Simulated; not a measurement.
# PbPt3, PBE: a self-consistent calculation at fixed positions

Program: an electronic-structure code (development build), plane waves with its own PAW datasets. The cell is strained, with displaced atoms. It was generated, and needn't be a real material.

## Input

Lengths are in Å, energies in eV and positions fractional. Keys for the starting density, mixing and convergence are left out.

```yaml
crystal:
  lattice:
    - [4.026585, 0.006057, -0.003445]
    - [0.006057, 4.039426, -0.064823]
    - [-0.003445, -0.064823, 4.251459]
  atoms:
    - { symbol: Pb, position: [0.006372, 0.964639, 0.012619] }
    - { symbol: Pt, position: [0.967306, 0.504677, 0.478366] }
    - { symbol: Pt, position: [0.472735, 0.00898, 0.523772] }
    - { symbol: Pt, position: [0.476336, 0.486136, 0.013304] }
kpoints:
  mp_grid: { grid: [5, 5, 4], shift: [0.0, 0.0, 0.0] }
magnetization:
  spin_polarized: false
scf:
  occupations: { method: fermi_dirac }
  lower_state_search: "off"
hamiltonian:
  pseudopotentials: { kind: paw }
  xc: pbe
basis:
  ecutwfc: 420
```

## Result

- Free energy: -49475.5453 eV per cell, -12368.8863 eV per atom (its zero depends on the PAW datasets)
- Energy extrapolated to zero smearing: -49475.5270 eV per cell
- Valence electrons: 68
- k-points at the start of the run: 51
- Spin: not polarised

Electrons near each atom are the smooth valence density's integral over a sphere (radii in Å: Pb 1.40, Pt 1.40). The spheres may overlap, only waves up to 11 Å⁻¹ are summed, and the values aren't ionic charges.

| Atom | Electrons |
|---|---|
| Pb 1 | 12.19 |
| Pt 2 | 16.99 |
| Pt 3 | 16.97 |
| Pt 4 | 17.01 |

Long-wave Fourier components of the smooth valence density, as its integral over the cell times exp(-iG·r), in electrons:

| h k l | d, Å | Re | Im |
|---|---|---|---|
| 0 0 1 | 4.250 | -3.76 | -1.76 |
| 0 1 0 | 4.038 | -4.11 | 0.58 |
| 1 0 0 | 4.027 | -3.85 | -1.93 |
| 0 1 -1 | 2.974 | -3.67 | -2.43 |
| 1 0 -1 | 2.925 | -3.59 | 0.46 |
| 1 0 1 | 2.921 | -2.76 | -4.89 |
| 0 1 1 | 2.883 | -3.22 | 4.25 |
| 1 1 0 | 2.856 | -3.45 | 0.70 |
| 1 -1 0 | 2.847 | -2.98 | -5.92 |
| 1 1 -1 | 2.396 | 30.0 | 6.64 |
| 1 -1 1 | 2.389 | 29.9 | 1.65 |
| 1 1 1 | 2.345 | 29.5 | 4.04 |
| 1 -1 -1 | 2.343 | 29.2 | 4.01 |
| 0 0 2 | 2.125 | 25.2 | -2.11 |

This state isn't known to be the ground state.
